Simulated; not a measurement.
# NiTe2, PBE: a self-consistent calculation at fixed positions

Program: an electronic-structure code (development build), plane waves with its own PAW datasets. The cell is a known structure type with other elements put in, then strained and with its atoms displaced. It was generated, and needn't be a real material.

## Input

Lengths are in Å, energies in eV and positions fractional. Keys for the starting density, mixing and convergence are left out.

```yaml
crystal:
  lattice:
    - [3.996327, -0.000961, -8.4e-05]
    - [-1.998996, 3.462681, 0.000159]
    - [-0.000116, 0.000187, 5.536164]
  atoms:
    - { symbol: Ni, position: [0.928965, 0.978185, 0.00149] }
    - { symbol: Te, position: [0.312319, 0.704157, 0.243775] }
    - { symbol: Te, position: [0.743796, 0.395251, 0.775524] }
kpoints:
  mp_grid: { grid: [5, 5, 3], shift: [0.0, 0.0, 0.5] }
magnetization:
  spin_polarized: false
scf:
  occupations: { method: fermi_dirac }
  lower_state_search: "off"
hamiltonian:
  pseudopotentials: { kind: paw }
  xc: pbe
basis:
  ecutwfc: 420
```

## Result

- Free energy: -19799.8706 eV per cell, -6599.9569 eV per atom (its zero depends on the PAW datasets)
- Energy extrapolated to zero smearing: -19799.8343 eV per cell
- Valence electrons: 50
- k-points at the start of the run: 38
- Spin: not polarised

Electrons near each atom are the smooth valence density's integral over a sphere (radii in Å: Ni 1.38, Te 1.40). The spheres may overlap, only waves up to 11 Å⁻¹ are summed, and the values aren't ionic charges.

| Atom | Electrons |
|---|---|
| Ni 1 | 17.73 |
| Te 2 | 14.02 |
| Te 3 | 14.09 |

Long-wave Fourier components of the smooth valence density, as its integral over the cell times exp(-iG·r), in electrons:

| h k l | d, Å | Re | Im |
|---|---|---|---|
| 0 0 1 | 5.536 | 19.1 | -0.31 |
| 0 1 0 | 3.462 | 3.10 | 5.61 |
| 1 -1 0 | 3.462 | -0.39 | 2.46 |
| 1 0 0 | 3.461 | 8.65 | 7.03 |
| 0 1 1 | 2.936 | 26.4 | -3.34 |
| 1 -1 -1 | 2.935 | -1.47 | 1.39 |
| 0 1 -1 | 2.935 | -2.26 | 6.01 |
| 1 -1 1 | 2.935 | 24.8 | 4.90 |
| 1 0 -1 | 2.934 | 29.3 | 3.97 |
| 1 0 1 | 2.934 | -5.57 | 10.0 |
| 0 0 2 | 2.768 | -3.87 | 1.82 |
| 0 1 2 | 2.162 | 19.6 | -2.63 |
| 1 -1 -2 | 2.162 | 17.3 | 5.36 |
| 0 1 -2 | 2.162 | 16.0 | 0.77 |

This state isn't known to be the ground state.
